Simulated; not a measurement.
# S2Au3Cs, PBE: a self-consistent calculation at fixed positions

Program: an electronic-structure code (development build), plane waves with its own PAW datasets. The cell is disordered. It was generated, and needn't be a real material.

## Input

Lengths are in Å, energies in eV and positions fractional. Keys for the starting density, mixing and convergence are left out.

```yaml
crystal:
  lattice:
    - [5.078264, 0.186639, -0.258665]
    - [1.199573, 6.022267, 1.363466]
    - [-0.213187, 0.339353, 6.152584]
  atoms:
    - { symbol: S, position: [0.332225, 0.587893, 0.837555] }
    - { symbol: S, position: [0.109023, 0.88881, 0.511673] }
    - { symbol: Au, position: [0.242862, 0.217985, 0.753932] }
    - { symbol: Au, position: [0.639407, 0.864229, 0.654441] }
    - { symbol: Au, position: [0.296508, 0.840834, 0.137793] }
    - { symbol: Cs, position: [0.907923, 0.418834, 0.188392] }
kpoints:
  mp_grid: { grid: [4, 3, 3], shift: [0.5, 0.0, 0.0] }
magnetization:
  spin_polarized: false
scf:
  occupations: { method: fermi_dirac }
  lower_state_search: "off"
hamiltonian:
  pseudopotentials: { kind: paw }
  xc: pbe
basis:
  ecutwfc: 420
```

## Result

- Free energy: -46921.8344 eV per cell, -7820.3057 eV per atom (its zero depends on the PAW datasets)
- Energy extrapolated to zero smearing: -46921.8074 eV per cell
- Valence electrons: 78
- k-points at the start of the run: 18
- Spin: not polarised

Electrons near each atom are the smooth valence density's integral over a sphere (radii in Å: S 1.32, Au 1.40, Cs 1.40). The spheres may overlap, only waves up to 11 Å⁻¹ are summed, and the values aren't ionic charges.

| Atom | Electrons |
|---|---|
| S 1 | 5.16 |
| S 2 | 5.13 |
| Au 3 | 17.69 |
| Au 4 | 17.68 |
| Au 5 | 17.70 |
| Cs 6 | 6.70 |

Long-wave Fourier components of the smooth valence density, as the integral over the cell of the density times exp(-iG·r), in electrons:

| h k l | d, Å | Re | Im |
|---|---|---|---|
| 0 0 1 | 5.884 | 2.02 | 16.2 |
| 0 1 0 | 5.884 | 17.2 | 12.7 |
| 0 1 1 | 4.930 | 3.62 | 5.74 |
| 1 0 0 | 4.915 | -7.86 | -22.1 |
| 1 1 0 | 4.332 | -14.6 | -17.1 |
| 1 0 -1 | 4.081 | 0.11 | -5.09 |
| 0 1 -1 | 3.666 | -15.8 | -6.19 |
| 1 1 1 | 3.633 | 0.93 | -34.0 |
| 1 0 1 | 3.524 | -0.10 | -20.7 |
| 1 -1 0 | 3.385 | -0.83 | 6.99 |
| 1 1 -1 | 3.360 | 18.9 | 18.3 |
| 1 -1 -1 | 3.347 | 2.86 | -32.1 |
| 0 1 2 | 2.999 | 15.2 | -4.96 |
| 0 2 1 | 2.999 | 5.50 | -11.2 |

This state isn't known to be the ground state.
